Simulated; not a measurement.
# LiRhF6O8Ta2B2, r2SCAN: a self-consistent calculation at fixed positions

Program: an electronic-structure code (development build), plane waves with its own PAW datasets. The cell is a stack of two films. It was generated, and needn't be a real material.

## Input

Lengths are in Å, energies in eV and positions fractional. Keys for the starting density, mixing and convergence are left out.

```yaml
crystal:
  lattice:
    - [5.255387, 0.032212, -0.094447]
    - [-2.435275, 4.704673, 0.096206]
    - [-0.167423, 0.099842, 9.380375]
  atoms:
    - { symbol: Li, position: [0.981501, 0.609584, 0.425025] }
    - { symbol: Rh, position: [0.288013, 0.241861, 0.19642] }
    - { symbol: F, position: [0.274858, 0.949101, 0.304425] }
    - { symbol: F, position: [0.401924, 0.112265, 0.035562] }
    - { symbol: F, position: [0.906333, 0.044949, 0.149632] }
    - { symbol: F, position: [0.315284, 0.545978, 0.087195] }
    - { symbol: F, position: [0.190864, 0.376578, 0.364225] }
    - { symbol: F, position: [0.707926, 0.460334, 0.238908] }
    - { symbol: O, position: [0.617847, 0.577404, 0.501388] }
    - { symbol: O, position: [0.128973, 0.588004, 0.581177] }
    - { symbol: O, position: [0.947736, 0.242791, 0.824529] }
    - { symbol: O, position: [0.974571, 0.745165, 0.748023] }
    - { symbol: O, position: [0.318217, 0.109043, 0.586044] }
    - { symbol: O, position: [0.497842, 0.453511, 0.823206] }
    - { symbol: O, position: [0.511678, 0.944241, 0.738779] }
    - { symbol: O, position: [0.829044, 0.110949, 0.507576] }
    - { symbol: Ta, position: [0.730967, 0.858673, 0.90836] }
    - { symbol: Ta, position: [0.737004, 0.33884, 0.667854] }
    - { symbol: B, position: [0.231722, 0.334769, 0.90774] }
    - { symbol: B, position: [0.236868, 0.848351, 0.660098] }
kpoints:
  mp_grid: { grid: [4, 4, 2], shift: [0.5, 0.0, 0.5] }
magnetization:
  spin_polarized: false
scf:
  occupations: { method: fermi_dirac }
  lower_state_search: "off"
hamiltonian:
  pseudopotentials: { kind: paw }
  xc: r2scan
basis:
  ecutwfc: 500
```

## Result

- Free energy: -36222.4657 eV per cell, -1811.1233 eV per atom (its zero depends on the PAW datasets)
- Energy extrapolated to zero smearing: -36222.2641 eV per cell
- Valence electrons: 142
- k-points at the start of the run: 16
- Spin: not polarised

Electrons near each atom are the smooth valence density's integral over a sphere (radii in Å: Li 1.40, Rh 1.40, F 0.96, O 0.95, Ta 1.40, B 1.15). The spheres may overlap, only waves up to 11 Å⁻¹ are summed, and the values aren't ionic charges.

| Atom | Electrons |
|---|---|
| Li 1 | 4.13 |
| Rh 2 | 17.52 |
| F 3 | 6.77 |
| F 4 | 6.73 |
| F 5 | 6.75 |
| F 6 | 6.75 |
| F 7 | 6.64 |
| F 8 | 6.68 |
| O 9 | 5.32 |
| O 10 | 5.89 |
| O 11 | 5.91 |
| O 12 | 5.82 |
| O 13 | 5.80 |
| O 14 | 5.82 |
| O 15 | 5.93 |
| O 16 | 5.30 |
| Ta 17 | 11.00 |
| Ta 18 | 11.58 |
| B 19 | 3.22 |
| B 20 | 5.23 |

Long-wave Fourier components of the smooth valence density, as its integral over the cell times exp(-iG·r), in electrons:

| h k l | d, Å | Re | Im |
|---|---|---|---|
| 0 0 1 | 9.374 | 0.43 | 3.15 |
| 0 1 0 | 4.719 | -0.78 | -22.1 |
| 0 0 2 | 4.687 | -17.0 | -13.4 |
| 1 0 0 | 4.681 | -5.43 | -8.01 |
| 1 -1 0 | 4.496 | 12.8 | -5.20 |
| 0 1 1 | 4.253 | -4.63 | -0.52 |
| 1 0 -1 | 4.225 | 16.7 | -2.41 |
| 0 1 -1 | 4.178 | 23.5 | -2.72 |
| 1 0 1 | 4.152 | -33.0 | -1.40 |
| 1 -1 -1 | 4.122 | 20.0 | 28.8 |
| 1 -1 1 | 3.989 | 14.6 | -9.03 |
| 0 1 2 | 3.362 | -10.2 | 7.09 |
| 1 0 -2 | 3.349 | 6.63 | -0.82 |
| 1 -1 -2 | 3.315 | 11.2 | 7.83 |

This state isn't known to be the ground state.
